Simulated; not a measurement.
# Gd3O3, r2SCAN: a self-consistent calculation at fixed positions

Program: an electronic-structure code (development build), plane waves with its own PAW datasets. The cell is a slab in vacuum. It was generated, and needn't be a real material.

## Input

Lengths are in Å, energies in eV and positions fractional. Keys for the starting density, mixing and convergence are left out.

```yaml
crystal:
  lattice:
    - [3.625431, 0.0, 0.0]
    - [-1.776647, -3.211931, 0.0]
    - [0.0, 0.0, 16.763391]
  atoms:
    - { symbol: Gd, position: [0.130256, 0.88114, 0.066037], spin: 7.0 }
    - { symbol: Gd, position: [0.490408, 0.566191, 0.25379], spin: 7.0 }
    - { symbol: Gd, position: [0.831426, 0.252909, 0.440345], spin: 7.0 }
    - { symbol: O, position: [0.470473, 0.561237, 0.116495] }
    - { symbol: O, position: [0.814332, 0.231459, 0.302891] }
    - { symbol: O, position: [0.190223, 0.926323, 0.480724] }
kpoints:
  mp_grid: { grid: [6, 6, 1], shift: [0.5, 0.5, 0.0] }
magnetization:
  spin_polarized: true
scf:
  occupations: { method: fermi_dirac }
hamiltonian:
  pseudopotentials: { kind: paw }
  xc: r2scan
basis:
  ecutwfc: 500
```

## Result

- Free energy: -29752.9539 eV per cell, -4958.8256 eV per atom (its zero depends on the PAW datasets)
- Energy extrapolated to zero smearing: -29752.9240 eV per cell
- Valence electrons: 72
- k-points at the start of the run: 18
- Spin: collinear
- Total spin moment of the cell: about 23.6 μB

Electrons near each atom are the smooth valence density's integral over a sphere (radii in Å: Gd 1.40, O 0.95). The spheres may overlap, only waves up to 11 Å⁻¹ are summed, and the values aren't ionic charges. The spin moments are the program's own, from other spheres that don't overlap.

| Atom | Electrons | Spin moment, μB |
|---|---|---|
| Gd 1 | 15.76 | 7.02 |
| Gd 2 | 15.84 | 6.95 |
| Gd 3 | 15.87 | 6.87 |
| O 4 | 5.75 | 0.01 |
| O 5 | 5.76 | 0.01 |
| O 6 | 5.72 | -0.02 |

Long-wave Fourier components of the smooth valence density, as its integral over the cell times exp(-iG·r), in electrons:

| h k l | d, Å | Re | Im |
|---|---|---|---|
| 0 0 1 | 16.763 | -4.12 | -41.4 |
| 0 0 2 | 8.382 | 8.39 | -0.91 |
| 0 0 3 | 5.588 | -4.45 | -16.1 |
| 0 0 4 | 4.191 | 13.5 | -4.89 |
| 0 0 5 | 3.353 | -16.3 | -32.1 |
| 0 1 0 | 3.212 | -1.75 | 0.13 |
| 1 0 0 | 3.172 | 0.84 | -0.08 |
| 0 1 1 | 3.155 | 0.55 | 26.0 |
| 0 1 -1 | 3.155 | -0.36 | 8.68 |
| 1 -1 0 | 3.142 | -0.37 | -0.58 |
| 1 0 1 | 3.117 | -1.06 | -6.51 |
| 1 0 -1 | 3.117 | -6.12 | -20.4 |
| 1 -1 1 | 3.088 | 18.8 | -13.7 |
| 1 -1 -1 | 3.088 | 7.39 | -3.93 |

This state isn't known to be the ground state.
